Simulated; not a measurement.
# Bi4Pt6S4, r2SCAN: a self-consistent calculation at fixed positions

Program: an electronic-structure code (development build), plane waves with its own PAW datasets. The cell is a known structure type with other elements put in, at an estimated volume, with no exact symmetry. It was generated, and needn't be a real material.

## Input

Lengths are in Å, energies in eV and positions fractional. Keys for the starting density, mixing and convergence are left out.

```yaml
crystal:
  lattice:
    - [-4.30452533, 4.53609052, 4.32163919]
    - [4.19612652, -4.47654196, 4.15369181]
    - [4.2284782, 4.40049483, -4.26208962]
  atoms:
    - { symbol: Bi, position: [0.494946, 0.991941, 0.487474] }
    - { symbol: Bi, position: [0.006244, 0.011876, 0.015284] }
    - { symbol: Bi, position: [0.004319, 0.492331, 0.489377] }
    - { symbol: Bi, position: [0.492963, 0.498507, 0.990603] }
    - { symbol: Pt, position: [0.263944, 0.533246, 0.307489] }
    - { symbol: Pt, position: [0.744922, 0.973446, 0.235122] }
    - { symbol: Pt, position: [0.28753, 0.247679, 0.54521] }
    - { symbol: Pt, position: [0.210607, 0.746608, 0.962136] }
    - { symbol: Pt, position: [0.546945, 0.289819, 0.246897] }
    - { symbol: Pt, position: [0.958729, 0.221848, 0.748461] }
    - { symbol: S, position: [0.936428, 0.508595, 0.998848] }
    - { symbol: S, position: [0.981705, 0.932909, 0.489626] }
    - { symbol: S, position: [0.554404, 0.550746, 0.546528] }
    - { symbol: S, position: [0.496084, 0.010086, 0.962133] }
kpoints:
  mp_grid: { grid: [3, 3, 3], shift: [0.0, 0.0, 0.5] }
magnetization:
  spin_polarized: false
scf:
  occupations: { method: fermi_dirac }
  lower_state_search: "off"
hamiltonian:
  pseudopotentials: { kind: paw }
  xc: r2scan
total_charge: -2
basis:
  ecutwfc: 500
```

## Result

- Free energy: -128467.0263 eV per cell, -9176.2162 eV per atom (its zero depends on the PAW datasets)
- Energy extrapolated to zero smearing: -128466.9458 eV per cell
- Valence electrons: 194
- k-points at the start of the run: 14
- Spin: not polarised

Electrons near each atom are the smooth valence density's integral over a sphere (radii in Å: Bi 1.40, Pt 1.40, S 1.32). The spheres may overlap, only waves up to 11 Å⁻¹ are summed, and the values aren't ionic charges.

| Atom | Electrons |
|---|---|
| Bi 1 | 12.83 |
| Bi 2 | 12.78 |
| Bi 3 | 12.84 |
| Bi 4 | 12.83 |
| Pt 5 | 17.10 |
| Pt 6 | 17.07 |
| Pt 7 | 17.09 |
| Pt 8 | 17.13 |
| Pt 9 | 17.28 |
| Pt 10 | 17.06 |
| S 11 | 5.42 |
| S 12 | 5.46 |
| S 13 | 5.55 |
| S 14 | 5.67 |

Long-wave Fourier components of the smooth valence density, as its integral over the cell times exp(-iG·r), in electrons:

| h k l | d, Å | Re | Im |
|---|---|---|---|
| 1 0 0 | 6.189 | -1.68 | -19.8 |
| 1 -1 0 | 6.182 | -1.60 | 21.8 |
| 0 1 -1 | 6.107 | -0.28 | 21.8 |
| 0 0 1 | 6.076 | -3.68 | -22.3 |
| 1 0 -1 | 6.051 | -2.37 | -21.2 |
| 0 1 0 | 5.898 | -1.31 | -22.3 |
| 1 -1 1 | 4.468 | 2.57 | -4.01 |
| 1 1 -1 | 4.236 | 3.19 | -0.67 |
| 1 -1 -1 | 4.211 | 1.14 | -5.55 |
| 2 -1 0 | 3.632 | -10.3 | 24.4 |
| 1 -2 1 | 3.566 | -9.89 | -23.8 |
| 0 1 -2 | 3.557 | 11.9 | 32.0 |
| 1 0 1 | 3.557 | 12.5 | 27.2 |
| 2 0 -1 | 3.541 | 14.7 | -26.7 |

This state isn't known to be the ground state.
